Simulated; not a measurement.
# La2S4Cs4, Hartree-Fock: a self-consistent calculation at fixed positions

Program: an electronic-structure code (development build), plane waves with its own PAW datasets. The cell is a known structure type with other elements put in, at an estimated volume. It was generated, and needn't be a real material.

## Input

Lengths are in Å, energies in eV and positions fractional. Keys for the starting density, mixing and convergence are left out.

```yaml
crystal:
  lattice:
    - [0.0, 0.0, 6.891753]
    - [7.824883, 0.0, 0.0]
    - [3.912441, 7.384095, -3.445877]
  atoms:
    - { symbol: La, position: [0.25, 0.0, 0.0] }
    - { symbol: La, position: [0.75, 0.0, 0.0] }
    - { symbol: S, position: [0.90209, 0.27841, 0.80418] }
    - { symbol: S, position: [0.09791, 0.72159, 0.19582] }
    - { symbol: S, position: [0.59791, 0.08259, 0.19582] }
    - { symbol: S, position: [0.40209, 0.91741, 0.80418] }
    - { symbol: Cs, position: [0.14886, 0.19093, 0.29772] }
    - { symbol: Cs, position: [0.85114, 0.80907, 0.70228] }
    - { symbol: Cs, position: [0.35114, 0.48865, 0.70228] }
    - { symbol: Cs, position: [0.64886, 0.51135, 0.29772] }
kpoints:
  mp_grid: { grid: [2, 2, 1], shift: [0, 0, 0] }
magnetization:
  spin_polarized: false
scf:
  occupations: { method: fermi_dirac, width: 0.0684 }
hamiltonian:
  pseudopotentials: { kind: paw }
  xc: hf
basis:
  ecutwfc: 420
```

## Result

The hybrid ran on the mesh above. Its free energy and density were then corrected to a 3×3×3 mesh, by adding the change that a PBE run showed between the two meshes.

- Free energy: -38345.9688 eV per cell, -3834.5969 eV per atom (its zero depends on the PAW datasets)
- Valence electrons: 82
- k-points at the start of the run: 4
- Spin: not polarised

Electrons near each atom are the smooth valence density's integral over a sphere (radii in Å: La 1.40, S 1.32, Cs 1.40). The spheres may overlap, only waves up to 11 Å⁻¹ are summed, and the values aren't ionic charges.

| Atom | Electrons |
|---|---|
| La 1 | 8.38 |
| La 2 | 8.38 |
| S 3 | 5.51 |
| S 4 | 5.51 |
| S 5 | 5.48 |
| S 6 | 5.48 |
| Cs 7 | 6.67 |
| Cs 8 | 6.67 |
| Cs 9 | 6.66 |
| Cs 10 | 6.66 |

Long-wave Fourier components of the smooth valence density, as its integral over the cell times exp(-iG·r), in electrons:

| h k l | d, Å | Re | Im |
|---|---|---|---|
| 0 0 1 | 7.384 | 16.9 | 0.00 |
| 0 1 1 | 6.914 | 16.0 | 0.00 |
| 0 1 0 | 6.914 | 16.3 | 0.00 |
| 1 0 0 | 6.245 | -0.05 | 0.00 |
| 1 0 -1 | 6.245 | -0.08 | 0.00 |
| 1 1 0 | 5.172 | -0.09 | 0.00 |
| 1 -1 -1 | 5.172 | -0.06 | 0.00 |
| 1 -1 -2 | 4.236 | -1.23 | 0.00 |
| 1 1 1 | 4.236 | -1.24 | 0.00 |
| 1 1 -1 | 4.236 | 1.05 | 0.00 |
| 1 -1 0 | 4.236 | 1.09 | 0.00 |
| 0 1 2 | 4.167 | 20.1 | 0.00 |
| 0 1 -1 | 4.167 | 20.4 | 0.00 |
| 1 0 1 | 4.006 | -0.09 | 0.00 |

This state isn't known to be the ground state.
